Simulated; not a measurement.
# ZrCo3SiB, PBE: a self-consistent calculation at fixed positions

Program: an electronic-structure code (development build), plane waves with its own PAW datasets. The cell is a crystal's, with a point defect. It was generated, and needn't be a real material.

## Input

Lengths are in Å, energies in eV and positions fractional. Keys for the starting density, mixing and convergence are left out.

```yaml
crystal:
  lattice:
    - [2.486224, 4.341922, 0.008892]
    - [-2.47406, 4.334899, 0.022778]
    - [-0.00869, 0.011442, 3.122953]
  atoms:
    - { symbol: Zr, position: [0.984095, 0.023528, 0.983634] }
    - { symbol: Co, position: [0.51296, 0.513741, 0.444387] }
    - { symbol: Co, position: [0.507312, 0.978528, 0.521365] }
    - { symbol: Co, position: [0.008727, 0.512518, 0.484747] }
    - { symbol: Si, position: [0.328938, 0.317887, 0.975579] }
    - { symbol: B, position: [0.639099, 0.663114, 0.000943] }
kpoints:
  mp_grid: { grid: [4, 4, 6], shift: [0.5, 0.0, 0.5] }
magnetization:
  spin_polarized: false
scf:
  occupations: { method: fermi_dirac, width: 0.1497 }
  lower_state_search: "off"
hamiltonian:
  pseudopotentials: { kind: paw }
  xc: pbe
basis:
  ecutwfc: 420
```

## Result

- Free energy: -20356.5755 eV per cell, -3392.7626 eV per atom (its zero depends on the PAW datasets)
- Energy extrapolated to zero smearing: -20356.4393 eV per cell
- Valence electrons: 70
- k-points at the start of the run: 48
- Spin: not polarised

Electrons near each atom are the smooth valence density's integral over a sphere (radii in Å: Zr 1.40, Co 1.39, Si 1.40, B 1.15). The spheres may overlap, only waves up to 11 Å⁻¹ are summed, and the values aren't ionic charges.

| Atom | Electrons |
|---|---|
| Zr 1 | 10.02 |
| Co 2 | 17.70 |
| Co 3 | 17.68 |
| Co 4 | 17.55 |
| Si 5 | 4.92 |
| B 6 | 3.18 |

Long-wave Fourier components of the smooth valence density, as its integral over the cell times exp(-iG·r), in electrons:

| h k l | d, Å | Re | Im |
|---|---|---|---|
| 1 1 0 | 4.338 | -8.36 | -2.37 |
| 1 0 0 | 4.311 | -8.68 | 1.49 |
| 0 1 0 | 4.301 | -8.42 | 2.87 |
| 0 0 1 | 3.123 | -28.9 | -3.12 |
| 1 1 1 | 2.543 | 15.6 | -3.39 |
| 0 1 1 | 2.537 | 15.1 | 3.32 |
| 1 0 -1 | 2.531 | 14.1 | -1.77 |
| 1 0 1 | 2.528 | 14.6 | 1.69 |
| 1 1 -1 | 2.526 | 16.4 | 4.53 |
| 0 1 -1 | 2.517 | 14.2 | -10.7 |
| 2 1 0 | 2.502 | -4.77 | 6.22 |
| 1 2 0 | 2.495 | -4.98 | -2.55 |
| 1 -1 0 | 2.480 | -5.26 | 3.09 |
| 2 2 0 | 2.169 | 32.6 | -4.49 |

This state isn't known to be the ground state.
